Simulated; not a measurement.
# CsAs3Zn4, PBE: a self-consistent calculation at fixed positions

Program: an electronic-structure code (development build), plane waves with its own PAW datasets. The cell is a known structure type with other elements put in, at an estimated volume. It was generated, and needn't be a real material.

## Input

Lengths are in Å, energies in eV and positions fractional. Keys for the starting density, mixing and convergence are left out.

```yaml
crystal:
  lattice:
    - [4.244075, 0.0, 0.0]
    - [0.0, 4.244075, 0.0]
    - [0.0, 0.0, 10.734175]
  atoms:
    - { symbol: Cs, position: [0.0, 0.0, 0.5] }
    - { symbol: As, position: [0.5, 0.5, 0.27771] }
    - { symbol: As, position: [0.5, 0.5, 0.72229] }
    - { symbol: As, position: [0.0, 0.0, 0.0] }
    - { symbol: Zn, position: [0.0, 0.5, 0.15339] }
    - { symbol: Zn, position: [0.5, 0.0, 0.15339] }
    - { symbol: Zn, position: [0.0, 0.5, 0.84661] }
    - { symbol: Zn, position: [0.5, 0.0, 0.84661] }
kpoints:
  mp_grid: { grid: [4, 4, 2], shift: [0.0, 0.0, 0.5] }
magnetization:
  spin_polarized: false
scf:
  occupations: { method: fermi_dirac, width: 0.095 }
  lower_state_search: "off"
hamiltonian:
  pseudopotentials: { kind: paw }
  xc: pbe
basis:
  ecutwfc: 420
```

## Result

- Free energy: -33517.5703 eV per cell, -4189.6963 eV per atom (its zero depends on the PAW datasets)
- Energy extrapolated to zero smearing: -33517.5552 eV per cell
- Valence electrons: 102
- k-points at the start of the run: 6
- Spin: not polarised

Electrons near each atom are the smooth valence density's integral over a sphere (radii in Å: Cs 1.40, As 1.40, Zn 1.40). The spheres may overlap, only waves up to 11 Å⁻¹ are summed, and the values aren't ionic charges.

| Atom | Electrons |
|---|---|
| Cs 1 | 6.73 |
| As 2 | 14.17 |
| As 3 | 14.17 |
| As 4 | 14.21 |
| Zn 5 | 11.23 |
| Zn 6 | 11.23 |
| Zn 7 | 11.23 |
| Zn 8 | 11.23 |

Long-wave Fourier components of the smooth valence density, as its integral over the cell times exp(-iG·r), in electrons:

| h k l | d, Å | Re | Im |
|---|---|---|---|
| 0 0 1 | 10.734 | 27.8 | 0.00 |
| 0 0 2 | 5.367 | -20.2 | 0.00 |
| 0 1 0 | 4.244 | -7.30 | 0.00 |
| 1 0 0 | 4.244 | -7.30 | 0.00 |
| 0 1 1 | 3.947 | 11.3 | 0.00 |
| 0 1 -1 | 3.947 | 11.3 | 0.00 |
| 1 0 1 | 3.947 | 11.3 | 0.00 |
| 1 0 -1 | 3.947 | 11.3 | 0.00 |
| 0 0 3 | 3.578 | -17.2 | 0.00 |
| 0 1 2 | 3.329 | 34.6 | 0.00 |
| 0 1 -2 | 3.329 | 34.6 | 0.00 |
| 1 0 2 | 3.329 | 34.6 | 0.00 |
| 1 0 -2 | 3.329 | 34.6 | 0.00 |
| 1 1 0 | 3.001 | -0.33 | 0.00 |

This state isn't known to be the ground state.
